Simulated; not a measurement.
# SnCoS4Cu2, PBE +U: a self-consistent calculation at fixed positions

Program: an electronic-structure code (development build), plane waves with its own PAW datasets. The cell is strained, with displaced atoms. It was generated, and needn't be a real material.

## Input

Lengths are in Å, energies in eV and positions fractional. Keys for the starting density, mixing and convergence are left out.

```yaml
crystal:
  lattice:
    - [0.048648, 5.532248, -0.112748]
    - [5.419729, 0.048648, -0.129806]
    - [2.863968, 2.903173, -5.33495]
  atoms:
    - { symbol: Sn, position: [0.470096, 0.477589, 0.04741] }
    - { symbol: Co, position: [0.991251, 0.979695, 0.958765], spin: 3.0 }
    - { symbol: S, position: [0.432734, 0.41523, 0.728516] }
    - { symbol: S, position: [0.655275, 0.136597, 0.234155] }
    - { symbol: S, position: [0.920094, 0.906257, 0.732944] }
    - { symbol: S, position: [0.07977, 0.65288, 0.333761] }
    - { symbol: Cu, position: [0.74736, 0.285472, 0.468214], spin: 1.0 }
    - { symbol: Cu, position: [0.252061, 0.745132, 0.477254], spin: 1.0 }
kpoints:
  mp_grid: { grid: [4, 4, 4], shift: [0.0, 0.5, 0.5] }
magnetization:
  spin_polarized: true
scf:
  occupations: { method: fermi_dirac, width: 0.0687 }
hamiltonian:
  pseudopotentials: { kind: paw }
  xc: pbe
  hubbard:
    projectors: all-electron-ortho-atomic
    sites:
      - { species: Co, l: d, u: 6.69, j: 0.78 }
      - { species: Cu, l: d, u: 5.62, j: 0.53 }
    double_counting: amf
total_charge: 1
basis:
  ecutwfc: 420
```

## Result

- Free energy: -28019.9166 eV per cell, -3502.4896 eV per atom (its zero depends on the PAW datasets)
- Energy extrapolated to zero smearing: -28019.9044 eV per cell
- Valence electrons: 92
- k-points at the start of the run: 32
- Spin: collinear
- Total spin moment of the cell: about 0.1 μB

Electrons near each atom are the smooth valence density's integral over a sphere (radii in Å: Sn 1.40, Co 1.39, S 1.32, Cu 1.40). The spheres may overlap, only waves up to 11 Å⁻¹ are summed, and the values aren't ionic charges. The spin moments are the program's own, from other spheres that don't overlap.

| Atom | Electrons | Spin moment, μB |
|---|---|---|
| Sn 1 | 12.25 | 0.00 |
| Co 2 | 16.42 | 0.69 |
| S 3 | 5.37 | -0.06 |
| S 4 | 5.49 | -0.01 |
| S 5 | 5.69 | -0.01 |
| S 6 | 5.81 | -0.06 |
| Cu 7 | 18.57 | -0.36 |
| Cu 8 | 19.16 | -0.09 |

Long-wave Fourier components of the smooth valence density, as its integral over the cell times exp(-iG·r), in electrons:

| h k l | d, Å | Re | Im |
|---|---|---|---|
| 0 0 1 | 5.206 | -11.5 | -4.61 |
| 1 0 1 | 4.968 | 4.00 | 6.54 |
| 0 1 1 | 4.901 | 7.48 | 4.59 |
| 1 0 0 | 4.801 | 4.77 | 0.59 |
| 0 1 0 | 4.711 | -0.11 | 1.27 |
| 1 1 1 | 3.900 | -9.35 | 4.71 |
| 1 -1 0 | 3.837 | -7.69 | -5.50 |
| 1 1 2 | 3.221 | 42.5 | 3.02 |
| 1 -1 -1 | 3.097 | 49.3 | -13.2 |
| 1 -1 1 | 3.081 | 48.3 | 19.0 |
| 1 1 0 | 3.030 | 52.0 | 12.0 |
| 1 0 2 | 2.996 | 2.93 | 9.93 |
| 0 1 2 | 2.988 | -2.55 | 9.73 |
| 1 0 -1 | 2.886 | 2.70 | -4.69 |

This state isn't known to be the ground state.
